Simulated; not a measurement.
# InZr3, a composed functional: a self-consistent calculation at fixed positions

Program: an electronic-structure code (development build), plane waves with its own PAW datasets. The cell is a known structure type with other elements put in, at an estimated volume, with no exact symmetry. It was generated, and needn't be a real material.

## Input

Lengths are in Å, energies in eV and positions fractional. Keys for the starting density, mixing and convergence are left out.

```yaml
crystal:
  lattice:
    - [4.18862155, -0.01974859, 0.08999648]
    - [-0.01974859, 4.44716031, 0.04460959]
    - [0.08999648, 0.04460959, 4.35551712]
  atoms:
    - { symbol: In, position: [0.968474, 0.95362, 0.031647] }
    - { symbol: Zr, position: [0.011625, 0.529725, 0.535933] }
    - { symbol: Zr, position: [0.462221, 0.004279, 0.518743] }
    - { symbol: Zr, position: [0.516507, 0.508955, 0.018783] }
kpoints:
  mp_grid: { grid: [4, 4, 4], shift: [0.5, 0.0, 0.0] }
magnetization:
  spin_polarized: false
scf:
  occupations: { method: fermi_dirac, width: 0.0147 }
  lower_state_search: "off"
hamiltonian:
  pseudopotentials: { kind: paw }
  xc: { exchange: r2scan, correlation: pbe }
basis:
  ecutwfc: 500
```

## Result

- Free energy: -18195.0103 eV per cell, -4548.7526 eV per atom (its zero depends on the PAW datasets)
- Energy extrapolated to zero smearing: -18195.0086 eV per cell
- Valence electrons: 49
- k-points at the start of the run: 32
- Spin: not polarised

Electrons near each atom are the smooth valence density's integral over a sphere (radii in Å: In 1.40, Zr 1.40). The spheres may overlap, only waves up to 11 Å⁻¹ are summed, and the values aren't ionic charges.

| Atom | Electrons |
|---|---|
| In 1 | 11.86 |
| Zr 2 | 10.25 |
| Zr 3 | 10.20 |
| Zr 4 | 10.23 |

Long-wave Fourier components of the smooth valence density, as its integral over the cell times exp(-iG·r), in electrons:

| h k l | d, Å | Re | Im |
|---|---|---|---|
| 0 1 0 | 4.446 | 1.17 | 4.75 |
| 0 0 1 | 4.352 | 1.46 | -0.06 |
| 1 0 0 | 4.186 | 1.51 | 0.23 |
| 0 1 1 | 3.143 | 1.31 | 0.18 |
| 1 0 1 | 3.083 | 2.12 | 3.85 |
| 0 1 -1 | 3.079 | 0.85 | 2.97 |
| 1 -1 0 | 3.063 | 1.95 | -3.24 |
| 1 1 0 | 3.033 | 1.09 | 2.94 |
| 1 0 -1 | 2.955 | 0.86 | 3.94 |
| 1 1 1 | 2.542 | 19.5 | -1.24 |
| 1 -1 1 | 2.525 | 20.0 | -2.45 |
| 1 -1 -1 | 2.485 | 19.3 | 4.20 |
| 1 1 -1 | 2.438 | 17.7 | 4.96 |
| 0 2 0 | 2.223 | 15.8 | 0.93 |

This state isn't known to be the ground state.
